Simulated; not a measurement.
# O6Se2Ag5N2, r2SCAN: a self-consistent calculation at fixed positions

Program: an electronic-structure code (development build), plane waves with its own PAW datasets. The cell is a crystal's, with a point defect. It was generated, and needn't be a real material.

## Input

Lengths are in Å, energies in eV and positions fractional. Keys for the starting density, mixing and convergence are left out.

```yaml
crystal:
  lattice:
    - [4.005182, 2.516173, 3.716323]
    - [-4.182058, 2.648773, 3.828295]
    - [0.026397, -4.859039, 3.575178]
  atoms:
    - { symbol: O, position: [0.167391, 0.133311, 0.85106] }
    - { symbol: O, position: [0.860734, 0.180332, 0.162839] }
    - { symbol: O, position: [0.119262, 0.850243, 0.198183] }
    - { symbol: O, position: [0.375842, 0.65888, 0.697406] }
    - { symbol: O, position: [0.614254, 0.681693, 0.362364] }
    - { symbol: O, position: [0.686158, 0.33568, 0.646914] }
    - { symbol: Se, position: [0.998526, 0.988279, 0.983332] }
    - { symbol: Se, position: [0.505435, 0.478797, 0.477771] }
    - { symbol: Ag, position: [0.994832, 0.832541, 0.518752] }
    - { symbol: Ag, position: [0.528559, 0.967895, 0.831278] }
    - { symbol: Ag, position: [0.016922, 0.34665, 0.473845] }
    - { symbol: Ag, position: [0.364806, 0.499905, 0.022862] }
    - { symbol: Ag, position: [0.464529, 0.008661, 0.327422] }
    - { symbol: "N", position: [0.851685, 0.864704, 0.840717] }
    - { symbol: "N", position: [0.366901, 0.343149, 0.361274] }
kpoints:
  mp_grid: { grid: [3, 3, 3], shift: [0.5, 0.0, 0.5] }
magnetization:
  spin_polarized: false
scf:
  occupations: { method: gaussian, width: 0.2258 }
  lower_state_search: "off"
hamiltonian:
  pseudopotentials: { kind: paw }
  xc: r2scan
basis:
  ecutwfc: 500
```

## Result

- Free energy: -53138.1639 eV per cell, -3542.5443 eV per atom (its zero depends on the PAW datasets)
- Energy extrapolated to zero smearing: -53138.0850 eV per cell
- Valence electrons: 173
- k-points at the start of the run: 14
- Spin: not polarised

Electrons near each atom are the smooth valence density's integral over a sphere (radii in Å: O 0.95, Se 1.40, Ag 1.40, N 1.02). The spheres may overlap, only waves up to 11 Å⁻¹ are summed, and the values aren't ionic charges.

| Atom | Electrons |
|---|---|
| O 1 | 5.83 |
| O 2 | 5.66 |
| O 3 | 5.81 |
| O 4 | 5.64 |
| O 5 | 5.84 |
| O 6 | 5.74 |
| Se 7 | 18.29 |
| Se 8 | 18.33 |
| Ag 9 | 18.07 |
| Ag 10 | 18.08 |
| Ag 11 | 17.95 |
| Ag 12 | 17.91 |
| Ag 13 | 18.02 |
| N 14 | 5.42 |
| N 15 | 5.63 |

Long-wave Fourier components of the smooth valence density, as its integral over the cell times exp(-iG·r), in electrons:

| h k l | d, Å | Re | Im |
|---|---|---|---|
| 0 1 0 | 6.219 | 17.1 | 2.32 |
| 0 0 1 | 6.029 | -17.5 | -3.61 |
| 1 0 0 | 5.976 | -10.7 | -13.1 |
| 1 1 0 | 4.566 | 17.7 | 9.12 |
| 0 1 1 | 4.362 | 15.5 | 8.49 |
| 1 0 1 | 4.310 | -9.44 | -7.78 |
| 0 1 -1 | 4.296 | 28.7 | -3.66 |
| 1 0 -1 | 4.181 | 3.72 | -10.9 |
| 1 -1 0 | 4.091 | 17.7 | 11.5 |
| 1 1 1 | 3.702 | 9.06 | 10.1 |
| 1 1 -1 | 3.581 | 13.4 | 9.44 |
| 1 -1 1 | 3.402 | 5.19 | 16.1 |
| 1 -1 -1 | 3.369 | 12.3 | 14.7 |
| 0 2 0 | 3.110 | 34.0 | 30.7 |

This state isn't known to be the ground state.
